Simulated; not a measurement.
# BiH2Ga2ReO6MgSr2, a composed functional: a self-consistent calculation at fixed positions

Program: an electronic-structure code (development build), plane waves with its own PAW datasets. The cell is a stack of two films. It was generated, and needn't be a real material.

## Input

Lengths are in Å, energies in eV and positions fractional. Keys for the starting density, mixing and convergence are left out.

```yaml
crystal:
  lattice:
    - [5.51351, 0.000406, 0.006831]
    - [-0.235958, 5.509078, -0.001997]
    - [0.009587, -0.002396, 7.756112]
  atoms:
    - { symbol: Bi, position: [0.417991, 0.629154, 0.268321] }
    - { symbol: H, position: [0.58611, 0.211674, 0.066708] }
    - { symbol: H, position: [0.99234, 0.756598, 0.077701] }
    - { symbol: Ga, position: [0.08203, 0.284694, 0.191334] }
    - { symbol: Ga, position: [0.791105, 0.998454, 0.33278] }
    - { symbol: Re, position: [0.685272, 0.757563, 0.568467] }
    - { symbol: O, position: [0.90096, 0.000258, 0.575109] }
    - { symbol: O, position: [0.925278, 0.51142, 0.553511] }
    - { symbol: O, position: [0.426812, 0.494512, 0.572655] }
    - { symbol: O, position: [0.422773, 0.991707, 0.536069] }
    - { symbol: Mg, position: [0.169442, 0.262993, 0.555533] }
    - { symbol: O, position: [0.194307, 0.246828, 0.821388] }
    - { symbol: O, position: [0.679652, 0.77099, 0.843834] }
    - { symbol: Sr, position: [0.696476, 0.26175, 0.825124] }
    - { symbol: Sr, position: [0.17379, 0.731641, 0.844874] }
kpoints:
  mp_grid: { grid: [3, 3, 3], shift: [0.5, 0.5, 0.0] }
magnetization:
  spin_polarized: false
scf:
  occupations: { method: fermi_dirac }
  lower_state_search: "off"
hamiltonian:
  pseudopotentials: { kind: paw }
  xc: { exchange: rpbe, correlation: vwn5 }
basis:
  ecutwfc: 420
```

## Result

- Free energy: -43750.9577 eV per cell, -2916.7305 eV per atom (its zero depends on the PAW datasets)
- Energy extrapolated to zero smearing: -43750.8314 eV per cell
- Valence electrons: 124
- k-points at the start of the run: 14
- Spin: not polarised

Electrons near each atom are the smooth valence density's integral over a sphere (radii in Å: Bi 1.40, H 0.66, Ga 1.40, Re 1.40, O 0.95, Mg 1.40, Sr 1.40). The spheres may overlap, only waves up to 11 Å⁻¹ are summed, and the values aren't ionic charges.

| Atom | Electrons |
|---|---|
| Bi 1 | 12.81 |
| H 2 | 0.66 |
| H 3 | 0.64 |
| Ga 4 | 11.83 |
| Ga 5 | 12.36 |
| Re 6 | 14.60 |
| O 7 | 5.96 |
| O 8 | 5.73 |
| O 9 | 5.76 |
| O 10 | 5.68 |
| Mg 11 | 9.94 |
| O 12 | 5.59 |
| O 13 | 5.60 |
| Sr 14 | 8.09 |
| Sr 15 | 8.05 |

Long-wave Fourier components of the smooth valence density, as its integral over the cell times exp(-iG·r), in electrons:

| h k l | d, Å | Re | Im |
|---|---|---|---|
| 0 0 1 | 7.756 | -29.2 | 6.19 |
| 0 1 0 | 5.509 | 0.23 | 1.49 |
| 1 0 0 | 5.508 | 1.97 | 4.42 |
| 1 0 1 | 4.496 | 0.80 | -10.4 |
| 0 1 -1 | 4.493 | -2.54 | -5.44 |
| 0 1 1 | 4.490 | -7.82 | -6.99 |
| 1 0 -1 | 4.486 | 7.60 | -7.25 |
| 1 -1 0 | 3.981 | 21.3 | 37.2 |
| 0 0 2 | 3.878 | -5.01 | -4.18 |
| 1 1 0 | 3.815 | -10.8 | -3.17 |
| 1 -1 1 | 3.545 | 6.44 | -12.2 |
| 1 -1 -1 | 3.539 | -35.7 | -10.4 |
| 1 1 1 | 3.425 | 11.2 | -8.09 |
| 1 1 -1 | 3.421 | 11.1 | 9.75 |

This state isn't known to be the ground state.
